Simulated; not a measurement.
# Ge6ZrCo6, r2SCAN: a self-consistent calculation at fixed positions

Program: an electronic-structure code (development build), plane waves with its own PAW datasets. The cell matches entry 1535621 of the Crystallography Open Database, at 1.013 times its volume per atom.

## Input

Lengths are in Å, energies in eV and positions fractional. Keys for the starting density, mixing and convergence are left out.

```yaml
crystal:
  lattice:
    - [2.541585, 4.402149, 0.0]
    - [-2.541585, 4.402149, 0.0]
    - [0.0, 0.0, 7.842202]
  atoms:
    - { symbol: Ge, position: [0.3333, 0.3334, 0.0] }
    - { symbol: Ge, position: [0.6666, 0.6667, 0.0] }
    - { symbol: Ge, position: [0.0, 0.0, 0.3418] }
    - { symbol: Ge, position: [0.0, 0.0, 0.6582] }
    - { symbol: Zr, position: [0.0, 0.0, 0.0] }
    - { symbol: Co, position: [0.5, 0.5, 0.2491] }
    - { symbol: Co, position: [0.5, 0.0, 0.2491] }
    - { symbol: Co, position: [0.0, 0.5, 0.2491] }
    - { symbol: Co, position: [0.0, 0.5, 0.7509] }
    - { symbol: Co, position: [0.5, 0.0, 0.7509] }
    - { symbol: Co, position: [0.5, 0.5, 0.7509] }
    - { symbol: Ge, position: [0.3333, 0.3334, 0.5] }
    - { symbol: Ge, position: [0.6666, 0.6667, 0.5] }
kpoints:
  mp_grid: { grid: [4, 4, 3], shift: [0.0, 0.0, 0.0] }
magnetization:
  spin_polarized: false
scf:
  occupations: { method: fermi_dirac }
  lower_state_search: "off"
hamiltonian:
  pseudopotentials: { kind: paw }
  xc: r2scan
basis:
  ecutwfc: 500
```

## Result

- Free energy: -60804.0963 eV per cell, -4677.2382 eV per atom (its zero depends on the PAW datasets)
- Energy extrapolated to zero smearing: -60803.9705 eV per cell
- Valence electrons: 198
- k-points at the start of the run: 14
- Spin: not polarised

Electrons near each atom are the smooth valence density's integral over a sphere (radii in Å: Ge 1.40, Zr 1.40, Co 1.39). The spheres may overlap, only waves up to 11 Å⁻¹ are summed, and the values aren't ionic charges.

| Atom | Electrons |
|---|---|
| Ge 1 | 13.42 |
| Ge 2 | 13.42 |
| Ge 3 | 13.09 |
| Ge 4 | 13.09 |
| Zr 5 | 10.12 |
| Co 6 | 17.04 |
| Co 7 | 17.04 |
| Co 8 | 17.04 |
| Co 9 | 17.04 |
| Co 10 | 17.04 |
| Co 11 | 17.04 |
| Ge 12 | 13.30 |
| Ge 13 | 13.30 |

Long-wave Fourier components of the smooth valence density, as its integral over the cell times exp(-iG·r), in electrons:

| h k l | d, Å | Re | Im |
|---|---|---|---|
| 0 0 1 | 7.842 | -3.10 | 0.00 |
| 0 1 0 | 4.402 | -21.0 | 0.01 |
| 1 0 0 | 4.402 | -21.0 | -0.01 |
| 1 1 0 | 4.402 | -21.0 | 0.00 |
| 0 0 2 | 3.921 | -42.3 | 0.00 |
| 0 1 1 | 3.839 | -4.57 | 0.00 |
| 0 1 -1 | 3.839 | -4.57 | 0.00 |
| 1 0 1 | 3.839 | -4.57 | 0.00 |
| 1 0 -1 | 3.839 | -4.57 | 0.00 |
| 1 1 1 | 3.839 | -4.57 | 0.00 |
| 1 1 -1 | 3.839 | -4.57 | 0.00 |
| 0 1 2 | 2.928 | 3.85 | 0.01 |
| 0 1 -2 | 2.928 | 3.85 | 0.01 |
| 1 0 2 | 2.928 | 3.85 | -0.01 |

This state isn't known to be the ground state.
